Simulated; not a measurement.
# Rh2LaSi2, r2SCAN +U with spin-orbit coupling: a self-consistent calculation at fixed positions

Program: an electronic-structure code (development build), plane waves with its own PAW datasets. The cell is a known structure type with other elements put in, at an estimated volume. It was generated, and needn't be a real material.

## Input

Lengths are in Å, energies in eV and positions fractional. Keys for the starting density, mixing and convergence are left out.

```yaml
crystal:
  lattice:
    - [0.0, 4.210669, 0.0]
    - [4.210669, 0.0, 0.0]
    - [2.105335, 2.105335, -4.986106]
  atoms:
    - { symbol: Rh, position: [0.75, 0.25, 0.5], spin: 1, spin_axis: [0.36253, 0.36253, -0.85858] }
    - { symbol: Rh, position: [0.25, 0.75, 0.5], spin: -1, spin_axis: [0.36253, 0.36253, -0.85858] }
    - { symbol: La, position: [0.0, 0.0, 0.0] }
    - { symbol: Si, position: [0.38, 0.38, 0.24] }
    - { symbol: Si, position: [0.62, 0.62, 0.76] }
kpoints:
  mp_grid: { grid: [5, 5, 4], shift: [0.0, 0.0, 0.0] }
magnetization:
  noncollinear: true
  spin_orbit: true
scf:
  occupations: { method: fermi_dirac }
hamiltonian:
  pseudopotentials: { kind: paw_fr }
  xc: r2scan
  hubbard:
    projectors: all-electron-ortho-atomic
    sites: [{ species: Rh, l: d, u_eff: 3.58 }]
basis:
  ecutwfc: 500
```

## Result

- Free energy: -20346.0670 eV per cell, -4069.2134 eV per atom (its zero depends on the PAW datasets)
- Energy extrapolated to zero smearing: -20346.0208 eV per cell
- Valence electrons: 53
- k-points at the start of the run: 60
- Spin: spinor wavefunctions, with every site's spin moment under 0.01 μB

Electrons near each atom are the smooth valence density's integral over a sphere (radii in Å: Rh 1.40, La 1.40, Si 1.40). The spheres may overlap, only waves up to 11 Å⁻¹ are summed, and the values aren't ionic charges.

| Atom | Electrons |
|---|---|
| Rh 1 | 16.52 |
| Rh 2 | 16.52 |
| La 3 | 8.21 |
| Si 4 | 3.68 |
| Si 5 | 3.68 |

Eigenvalues of the Hubbard occupation matrices (spin and orbital together):

- Rh 1 4d: 0.75 0.75 0.85 0.85 0.87 0.87 0.88 0.88 0.90 0.90
- Rh 2 4d: 0.75 0.75 0.85 0.85 0.87 0.87 0.88 0.88 0.90 0.90

Long-wave Fourier components of the smooth valence density, as its integral over the cell times exp(-iG·r), in electrons:

| h k l | d, Å | Re | Im |
|---|---|---|---|
| 0 0 1 | 4.986 | -21.0 | 0.00 |
| 0 1 1 | 3.879 | 3.00 | 0.00 |
| 1 0 1 | 3.879 | 3.00 | 0.00 |
| 0 1 0 | 3.879 | 3.00 | 0.00 |
| 1 0 0 | 3.879 | 3.00 | 0.00 |
| 1 -1 0 | 2.977 | -15.5 | 0.00 |
| 1 1 1 | 2.977 | -15.5 | 0.00 |
| 0 1 2 | 2.609 | 3.81 | 0.00 |
| 1 0 2 | 2.609 | 3.81 | 0.00 |
| 0 1 -1 | 2.609 | 3.81 | 0.00 |
| 1 0 -1 | 2.609 | 3.81 | 0.00 |
| 1 1 2 | 2.556 | 21.4 | 0.00 |
| 1 -1 1 | 2.556 | 21.4 | 0.00 |
| 1 -1 -1 | 2.556 | 21.4 | 0.00 |

This state isn't known to be the ground state.
